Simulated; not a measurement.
# AuCa2Si4Ga6, r2SCAN: a self-consistent calculation at fixed positions

Program: an electronic-structure code (development build), plane waves with its own PAW datasets. The cell is a known structure type with other elements put in, then strained and with its atoms displaced. It was generated, and needn't be a real material.

## Input

Lengths are in Å, energies in eV and positions fractional. Keys for the starting density, mixing and convergence are left out.

```yaml
crystal:
  lattice:
    - [2.154424, 3.836225, 0.043674]
    - [-2.180843, 3.851478, 0.048189]
    - [-0.009341, -2.349365, 17.44847]
  atoms:
    - { symbol: Au, position: [0.98667, 0.97947, 0.9916] }
    - { symbol: Ca, position: [0.462163, 0.41549, 0.294411] }
    - { symbol: Ca, position: [0.551597, 0.62795, 0.693059] }
    - { symbol: Si, position: [0.15473, 0.122698, 0.393629] }
    - { symbol: Si, position: [0.831633, 0.926617, 0.605416] }
    - { symbol: Ga, position: [0.677896, 0.729012, 0.051288] }
    - { symbol: Ga, position: [0.261016, 0.320782, 0.955492] }
    - { symbol: Ga, position: [0.779352, 0.833648, 0.442603] }
    - { symbol: Ga, position: [0.214203, 0.11361, 0.56152] }
    - { symbol: Si, position: [0.665843, 0.776563, 0.197521] }
    - { symbol: Si, position: [0.231213, 0.24349, 0.808261] }
    - { symbol: Ga, position: [0.041792, 0.090116, 0.154608] }
    - { symbol: Ga, position: [0.906198, 0.990049, 0.853598] }
kpoints:
  mp_grid: { grid: [5, 5, 1], shift: [0.0, 0.0, 0.5] }
magnetization:
  spin_polarized: false
scf:
  occupations: { method: gaussian, width: 0.104 }
  lower_state_search: "off"
hamiltonian:
  pseudopotentials: { kind: paw }
  xc: r2scan
basis:
  ecutwfc: 500
```

## Result

- Free energy: -42105.5360 eV per cell, -3238.8874 eV per atom (its zero depends on the PAW datasets)
- Energy extrapolated to zero smearing: -42105.5219 eV per cell
- Valence electrons: 133
- k-points at the start of the run: 13
- Spin: not polarised

Electrons near each atom are the smooth valence density's integral over a sphere (radii in Å: Au 1.40, Ca 1.40, Si 1.40, Ga 1.40). The spheres may overlap, only waves up to 11 Å⁻¹ are summed, and the values aren't ionic charges.

| Atom | Electrons |
|---|---|
| Au 1 | 18.12 |
| Ca 2 | 8.42 |
| Ca 3 | 8.44 |
| Si 4 | 3.14 |
| Si 5 | 3.29 |
| Ga 6 | 11.99 |
| Ga 7 | 12.07 |
| Ga 8 | 11.86 |
| Ga 9 | 11.94 |
| Si 10 | 3.29 |
| Si 11 | 3.22 |
| Ga 12 | 11.95 |
| Ga 13 | 12.08 |

Long-wave Fourier components of the smooth valence density, as its integral over the cell times exp(-iG·r), in electrons:

| h k l | d, Å | Re | Im |
|---|---|---|---|
| 0 0 1 | 17.475 | 24.7 | 0.09 |
| 0 0 2 | 8.738 | 30.1 | 0.02 |
| 0 0 3 | 5.825 | 9.27 | 5.67 |
| 0 0 4 | 4.369 | 7.82 | 4.73 |
| 1 1 -1 | 3.826 | 15.5 | 3.65 |
| 1 1 0 | 3.816 | 2.59 | -3.63 |
| 0 1 0 | 3.781 | 32.6 | 0.97 |
| 1 0 0 | 3.758 | 19.6 | 3.69 |
| 0 1 -1 | 3.741 | 7.74 | -5.81 |
| 1 0 -1 | 3.721 | 13.8 | -0.76 |
| 1 1 -2 | 3.664 | 14.5 | 2.08 |
| 0 1 1 | 3.652 | 8.84 | 0.48 |
| 1 1 1 | 3.637 | 12.6 | 5.23 |
| 1 0 1 | 3.628 | 21.5 | 3.30 |

This state isn't known to be the ground state.
